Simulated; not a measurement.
# O8Pb2Cr2, a composed functional: a self-consistent calculation at fixed positions

Program: an electronic-structure code (development build), plane waves with its own PAW datasets. The cell is a known structure type with other elements put in, at an estimated volume. It was generated, and needn't be a real material.

## Input

Lengths are in Å, energies in eV and positions fractional. Keys for the starting density, mixing and convergence are left out.

```yaml
crystal:
  lattice:
    - [0.0, 5.26298498, 0.0]
    - [5.26298498, 0.0, 0.0]
    - [2.63149249, 2.63149249, -5.69562874]
  atoms:
    - { symbol: O, position: [0.235, 0.345, 0.81] }
    - { symbol: O, position: [0.095, 0.205, 0.31] }
    - { symbol: O, position: [0.955, 0.845, 0.81] }
    - { symbol: O, position: [0.595, 0.485, 0.31] }
    - { symbol: O, position: [0.515, 0.905, 0.69] }
    - { symbol: O, position: [0.655, 0.045, 0.19] }
    - { symbol: O, position: [0.795, 0.405, 0.69] }
    - { symbol: O, position: [0.155, 0.765, 0.19] }
    - { symbol: Pb, position: [0.5, 0.5, 0.0] }
    - { symbol: Pb, position: [0.25, 0.75, 0.5] }
    - { symbol: Cr, position: [0.0, 0.0, 0.0] }
    - { symbol: Cr, position: [0.75, 0.25, 0.5] }
kpoints:
  mp_grid: { grid: [4, 4, 3], shift: [0.0, 0.0, 0.0] }
magnetization:
  spin_polarized: false
scf:
  occupations: { method: fermi_dirac }
  lower_state_search: "off"
hamiltonian:
  pseudopotentials: { kind: paw }
  xc:
    exchange: { pbe: { weight: 1.0, kappa: 1.144, mu: 0.1202 } }
    correlation: { pbe: { weight: 1.0, beta: 0.0695 } }
basis:
  ecutwfc: 420
```

## Result

- Free energy: -34626.3672 eV per cell, -2885.5306 eV per atom (its zero depends on the PAW datasets)
- Energy extrapolated to zero smearing: -34626.2934 eV per cell
- Valence electrons: 104
- k-points at the start of the run: 26
- Spin: not polarised

Electrons near each atom are the smooth valence density's integral over a sphere (radii in Å: O 0.95, Pb 1.40, Cr 1.40). The spheres may overlap, only waves up to 11 Å⁻¹ are summed, and the values aren't ionic charges.

| Atom | Electrons |
|---|---|
| O 1 | 5.54 |
| O 2 | 5.54 |
| O 3 | 5.54 |
| O 4 | 5.54 |
| O 5 | 5.54 |
| O 6 | 5.54 |
| O 7 | 5.54 |
| O 8 | 5.54 |
| Pb 9 | 11.90 |
| Pb 10 | 11.90 |
| Cr 11 | 14.25 |
| Cr 12 | 14.25 |

Long-wave Fourier components of the smooth valence density, as its integral over the cell times exp(-iG·r), in electrons:

| h k l | d, Å | Re | Im |
|---|---|---|---|
| 0 1 0 | 4.778 | 2.84 | -2.84 |
| 0 1 1 | 4.778 | 2.84 | 2.84 |
| 1 0 0 | 4.778 | 2.84 | 2.84 |
| 1 0 1 | 4.778 | 2.84 | -2.84 |
| 1 1 0 | 3.115 | 34.1 | 0.00 |
| 1 1 2 | 3.115 | 34.1 | 0.00 |
| 1 -1 1 | 3.115 | 34.1 | 0.00 |
| 1 -1 -1 | 3.115 | 34.1 | 0.00 |
| 0 1 2 | 3.079 | 6.00 | -6.00 |
| 0 1 -1 | 3.079 | 6.00 | 6.00 |
| 1 0 2 | 3.079 | 6.00 | 6.00 |
| 1 0 -1 | 3.079 | 6.00 | -6.00 |
| 0 0 2 | 2.848 | 6.95 | 0.00 |
| 0 2 1 | 2.631 | 10.7 | 0.00 |

This state isn't known to be the ground state.
